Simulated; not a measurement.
# Si2C4Ag2N4, r2SCAN: a self-consistent calculation at fixed positions

Program: an electronic-structure code (development build), plane waves with its own PAW datasets. The cell is a known structure type with other elements put in, at an estimated volume. It was generated, and needn't be a real material.

## Input

Lengths are in Å, energies in eV and positions fractional. Keys for the starting density, mixing and convergence are left out.

```yaml
crystal:
  lattice:
    - [0.0, 3.590162, 0.0]
    - [3.179858, -1.795081, 0.0]
    - [0.600447, 0.0, -16.774961]
  atoms:
    - { symbol: Si, position: [0.9611, 0.0, 0.25] }
    - { symbol: Si, position: [0.0389, 0.0, 0.75] }
    - { symbol: C, position: [0.8008, 0.3862, 0.8911] }
    - { symbol: C, position: [0.4146, 0.6138, 0.6089] }
    - { symbol: C, position: [0.1992, 0.6138, 0.1089] }
    - { symbol: C, position: [0.5854, 0.3862, 0.3911] }
    - { symbol: Ag, position: [0.5, 0.5, 0.5] }
    - { symbol: Ag, position: [0.0, 0.5, 0.0] }
    - { symbol: "N", position: [0.693, 0.3216, 0.8282] }
    - { symbol: "N", position: [0.3714, 0.6784, 0.6718] }
    - { symbol: "N", position: [0.307, 0.6784, 0.1718] }
    - { symbol: "N", position: [0.6286, 0.3216, 0.3282] }
kpoints:
  mp_grid: { grid: [6, 6, 1], shift: [0.0, 0.5, 0.5] }
magnetization:
  spin_polarized: false
scf:
  occupations: { method: methfessel_paxton, width: 0.0107 }
  lower_state_search: "off"
hamiltonian:
  pseudopotentials: { kind: paw }
  xc: r2scan
total_charge: -1
basis:
  ecutwfc: 500
```

## Result

- Free energy: -19011.4928 eV per cell, -1584.2911 eV per atom (its zero depends on the PAW datasets)
- Energy extrapolated to zero smearing: -19011.4928 eV per cell
- Valence electrons: 83
- k-points at the start of the run: 12
- Spin: not polarised

Electrons near each atom are the smooth valence density's integral over a sphere (radii in Å: Si 1.40, C 1.06, Ag 1.40, N 1.02). The spheres may overlap, only waves up to 11 Å⁻¹ are summed, and the values aren't ionic charges.

| Atom | Electrons |
|---|---|
| Si 1 | 2.75 |
| Si 2 | 2.75 |
| C 3 | 4.91 |
| C 4 | 4.91 |
| C 5 | 4.91 |
| C 6 | 4.91 |
| Ag 7 | 18.49 |
| Ag 8 | 18.49 |
| N 9 | 5.50 |
| N 10 | 5.50 |
| N 11 | 5.50 |
| N 12 | 5.50 |

Long-wave Fourier components of the smooth valence density, as its integral over the cell times exp(-iG·r), in electrons:

| h k l | d, Å | Re | Im |
|---|---|---|---|
| 0 0 2 | 8.387 | 21.7 | 0.00 |
| 0 0 4 | 4.194 | 17.2 | 0.00 |
| 0 1 0 | 3.178 | -37.6 | 0.00 |
| 1 0 0 | 3.126 | -7.76 | 0.00 |
| 1 -1 0 | 3.126 | -7.76 | 0.00 |
| 1 0 1 | 3.083 | 29.0 | 0.00 |
| 1 -1 -1 | 3.083 | -29.0 | 0.00 |
| 1 0 -1 | 3.063 | 33.1 | 0.00 |
| 1 -1 1 | 3.063 | -33.1 | 0.00 |
| 0 1 2 | 3.007 | -9.28 | 0.00 |
| 1 0 2 | 2.946 | -14.0 | 0.00 |
| 1 -1 -2 | 2.946 | -14.0 | 0.00 |
| 0 1 -2 | 2.937 | -40.5 | 0.00 |
| 1 0 -2 | 2.912 | 17.0 | 0.00 |

This state isn't known to be the ground state.
